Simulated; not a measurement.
# PtSi3La, r2SCAN: a self-consistent calculation at fixed positions

Program: an electronic-structure code (development build), plane waves with its own PAW datasets. The cell is a known structure type with other elements put in, at an estimated volume. It was generated, and needn't be a real material.

## Input

Lengths are in Å, energies in eV and positions fractional. Keys for the starting density, mixing and convergence are left out.

```yaml
crystal:
  lattice:
    - [0.0, 4.248112, 0.0]
    - [4.248112, 0.0, 0.0]
    - [2.124056, 2.124056, -4.88007]
  atoms:
    - { symbol: Pt, position: [0.0, 0.0, 0.0] }
    - { symbol: Si, position: [0.7599, 0.7599, 0.4802] }
    - { symbol: Si, position: [0.6088, 0.1088, 0.7824] }
    - { symbol: Si, position: [0.1088, 0.6088, 0.7824] }
    - { symbol: La, position: [0.3455, 0.3455, 0.309] }
kpoints:
  mp_grid: { grid: [5, 5, 4], shift: [0.5, 0.5, 0.0] }
magnetization:
  spin_polarized: false
scf:
  occupations: { method: fermi_dirac, width: 0.012 }
  lower_state_search: "off"
hamiltonian:
  pseudopotentials: { kind: paw }
  xc: r2scan
basis:
  ecutwfc: 500
```

## Result

- Free energy: -20722.9224 eV per cell, -4144.5845 eV per atom (its zero depends on the PAW datasets)
- Energy extrapolated to zero smearing: -20722.9219 eV per cell
- Valence electrons: 41
- k-points at the start of the run: 33
- Spin: not polarised

Electrons near each atom are the smooth valence density's integral over a sphere (radii in Å: Pt 1.40, Si 1.40, La 1.40). The spheres may overlap, only waves up to 11 Å⁻¹ are summed, and the values aren't ionic charges.

| Atom | Electrons |
|---|---|
| Pt 1 | 17.54 |
| Si 2 | 3.68 |
| Si 3 | 3.68 |
| Si 4 | 3.68 |
| La 5 | 8.28 |

Long-wave Fourier components of the smooth valence density, as its integral over the cell times exp(-iG·r), in electrons:

| h k l | d, Å | Re | Im |
|---|---|---|---|
| 0 0 1 | 4.880 | 10.6 | -2.17 |
| 0 1 0 | 3.895 | 10.1 | -2.87 |
| 0 1 1 | 3.895 | 10.1 | 2.87 |
| 1 0 0 | 3.895 | 10.1 | -2.87 |
| 1 0 1 | 3.895 | 10.1 | 2.87 |
| 1 1 1 | 3.004 | 13.7 | 0.00 |
| 1 -1 0 | 3.004 | 13.7 | 0.00 |
| 0 1 2 | 2.583 | 12.0 | 1.32 |
| 0 1 -1 | 2.583 | 12.0 | -1.32 |
| 1 0 2 | 2.583 | 12.0 | 1.32 |
| 1 0 -1 | 2.583 | 12.0 | -1.32 |
| 1 1 0 | 2.558 | 7.29 | 3.89 |
| 1 1 2 | 2.558 | 7.28 | -3.89 |
| 1 -1 1 | 2.558 | 7.28 | -3.88 |

This state isn't known to be the ground state.
